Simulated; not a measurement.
# CrKP2S7, r2SCAN: a self-consistent calculation at fixed positions

Program: an electronic-structure code (development build), plane waves with its own PAW datasets. The cell is a slab in vacuum. It was generated, and needn't be a real material.

## Input

Lengths are in Å, energies in eV and positions fractional. Keys for the starting density, mixing and convergence are left out.

```yaml
crystal:
  lattice:
    - [6.155203, 0.0, 0.0]
    - [0.753072, -6.382877, 0.0]
    - [0.0, 0.0, 21.88606813]
  atoms:
    - { symbol: Cr, position: [0.021201, 0.474218, 0.39027759] }
    - { symbol: K, position: [0.580737, 0.794377, 0.5551992] }
    - { symbol: P, position: [0.968746, 0.275379, 0.53149817] }
    - { symbol: P, position: [0.121391, 0.937395, 0.41928816] }
    - { symbol: S, position: [0.802653, 0.429606, 0.47466729] }
    - { symbol: S, position: [0.243218, 0.144129, 0.39992569] }
    - { symbol: S, position: [0.836112, 0.851996, 0.38837492] }
    - { symbol: S, position: [0.227234, 0.368648, 0.56862276] }
    - { symbol: S, position: [0.794692, 0.224199, 0.61162508] }
    - { symbol: S, position: [0.294353, 0.662768, 0.41844318] }
    - { symbol: S, position: [0.016859, 0.962604, 0.51685157] }
kpoints:
  mp_grid: { grid: [3, 3, 1], shift: [0.0, 0.5, 0.0] }
magnetization:
  spin_polarized: true
scf:
  occupations: { method: cold, width: 0.1417 }
hamiltonian:
  pseudopotentials: { kind: paw }
  xc: r2scan
efield:
  axis: 3
  dipole_correction: true
  amplitude: -0.045
basis:
  ecutwfc: 500
```

## Result

- Free energy: -12785.5275 eV per cell, -1162.3207 eV per atom (its zero depends on the PAW datasets)
- Energy extrapolated to zero smearing: -12785.5285 eV per cell
- Valence electrons: 75
- k-points at the start of the run: 5
- Spin: collinear
- Total spin moment of the cell: about 3.0 μB

Electrons near each atom are the smooth valence density's integral over a sphere (radii in Å: Cr 1.40, K 1.40, P 1.39, S 1.32). The spheres may overlap, only waves up to 11 Å⁻¹ are summed, and the values aren't ionic charges. The spin moments are the program's own, from other spheres that don't overlap.

| Atom | Electrons | Spin moment, μB |
|---|---|---|
| Cr 1 | 13.21 | 3.16 |
| K 2 | 7.80 | 0.00 |
| P 3 | 6.17 | 0.01 |
| P 4 | 6.47 | 0.01 |
| S 5 | 5.80 | -0.02 |
| S 6 | 6.03 | 0.00 |
| S 7 | 5.47 | -0.05 |
| S 8 | 5.46 | -0.12 |
| S 9 | 5.27 | -0.24 |
| S 10 | 5.65 | -0.03 |
| S 11 | 5.60 | 0.01 |

Long-wave Fourier components of the smooth valence density, as its integral over the cell times exp(-iG·r), in electrons:

| h k l | d, Å | Re | Im |
|---|---|---|---|
| 0 0 1 | 21.886 | -64.1 | -11.4 |
| 0 0 2 | 10.943 | 36.8 | 16.3 |
| 0 0 3 | 7.295 | -5.78 | -12.2 |
| 0 1 0 | 6.383 | -5.99 | -2.32 |
| 0 1 1 | 6.128 | 9.15 | 5.97 |
| 0 1 -1 | 6.128 | 0.10 | -2.77 |
| 1 0 0 | 6.113 | 22.2 | -1.35 |
| 1 0 1 | 5.888 | -24.5 | -9.01 |
| 1 0 -1 | 5.888 | -12.0 | 11.1 |
| 0 1 2 | 5.513 | -7.57 | -6.88 |
| 0 1 -2 | 5.513 | 5.36 | 7.05 |
| 0 0 4 | 5.471 | -16.4 | 1.26 |
| 1 0 2 | 5.337 | 18.1 | 15.6 |
| 1 0 -2 | 5.337 | -1.38 | -15.4 |

This state isn't known to be the ground state.
